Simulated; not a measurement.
# Pt2Si2Nd, r2SCAN +U: a self-consistent calculation at fixed positions

Program: an electronic-structure code (development build), plane waves with its own PAW datasets. The cell is strained, with displaced atoms. It was generated, and needn't be a real material.

## Input

Lengths are in Å, energies in eV and positions fractional. Keys for the starting density, mixing and convergence are left out.

```yaml
crystal:
  lattice:
    - [0.079854, 4.211971, -0.044466]
    - [4.167315, 0.079854, 0.043309]
    - [2.07355, 2.197283, -4.853097]
  atoms:
    - { symbol: Pt, position: [0.74272, 0.227665, 0.508282] }
    - { symbol: Pt, position: [0.228416, 0.754404, 0.499495] }
    - { symbol: Si, position: [0.367077, 0.40615, 0.24194] }
    - { symbol: Si, position: [0.641996, 0.65443, 0.748848] }
    - { symbol: Nd, position: [0.032385, 0.998243, 0.983948], spin: 3.0 }
kpoints:
  mp_grid: { grid: [5, 5, 4], shift: [0.0, 0.0, 0.5] }
magnetization:
  spin_polarized: true
scf:
  occupations: { method: fermi_dirac }
hamiltonian:
  pseudopotentials: { kind: paw }
  xc: r2scan
  hubbard:
    projectors: all-electron-ortho-atomic
    sites: [{ species: Nd, l: f, u_eff: 4.59 }]
basis:
  ecutwfc: 500
```

## Result

- Free energy: -33701.4129 eV per cell, -6740.2826 eV per atom (its zero depends on the PAW datasets)
- Energy extrapolated to zero smearing: -33701.3718 eV per cell
- Valence electrons: 58
- k-points at the start of the run: 50
- Spin: collinear
- Total spin moment of the cell: about 3.1 μB

Electrons near each atom are the smooth valence density's integral over a sphere (radii in Å: Pt 1.40, Si 1.40, Nd 1.40). The spheres may overlap, only waves up to 11 Å⁻¹ are summed, and the values aren't ionic charges. The spin moments are the program's own, from other spheres that don't overlap.

| Atom | Electrons | Spin moment, μB |
|---|---|---|
| Pt 1 | 17.38 | 0.01 |
| Pt 2 | 17.40 | 0.01 |
| Si 3 | 3.88 | -0.01 |
| Si 4 | 4.14 | -0.01 |
| Nd 5 | 11.51 | 3.03 |

Eigenvalues of the Hubbard occupation matrices (spin up; spin down):

- Nd 5 4f: 0.01 0.01 0.01 0.02 1.00 1.00 1.00; 0.00 0.00 0.00 0.01 0.01 0.01 0.01

Long-wave Fourier components of the smooth valence density, as the integral over the cell of the density times exp(-iG·r), in electrons:

| h k l | d, Å | Re | Im |
|---|---|---|---|
| 0 0 1 | 4.851 | -19.2 | 1.75 |
| 1 0 1 | 3.892 | 3.63 | -1.03 |
| 0 1 0 | 3.857 | 8.09 | 0.74 |
| 1 0 0 | 3.831 | 7.03 | -1.55 |
| 0 1 1 | 3.797 | 4.25 | 1.33 |
| 1 1 1 | 3.019 | -13.1 | -3.78 |
| 1 -1 0 | 2.905 | -13.1 | -1.69 |
| 1 0 2 | 2.592 | 7.89 | 0.09 |
| 0 1 -1 | 2.581 | 3.92 | -0.83 |
| 1 1 2 | 2.563 | 23.6 | 1.88 |
| 1 1 0 | 2.563 | 23.2 | 1.79 |
| 1 0 -1 | 2.538 | 5.34 | -1.61 |
| 0 1 2 | 2.528 | 6.14 | 0.96 |
| 1 -1 1 | 2.526 | 23.0 | -0.38 |

This state isn't known to be the ground state. An open f shell has many self-consistent states, and a run often ends in a higher one.
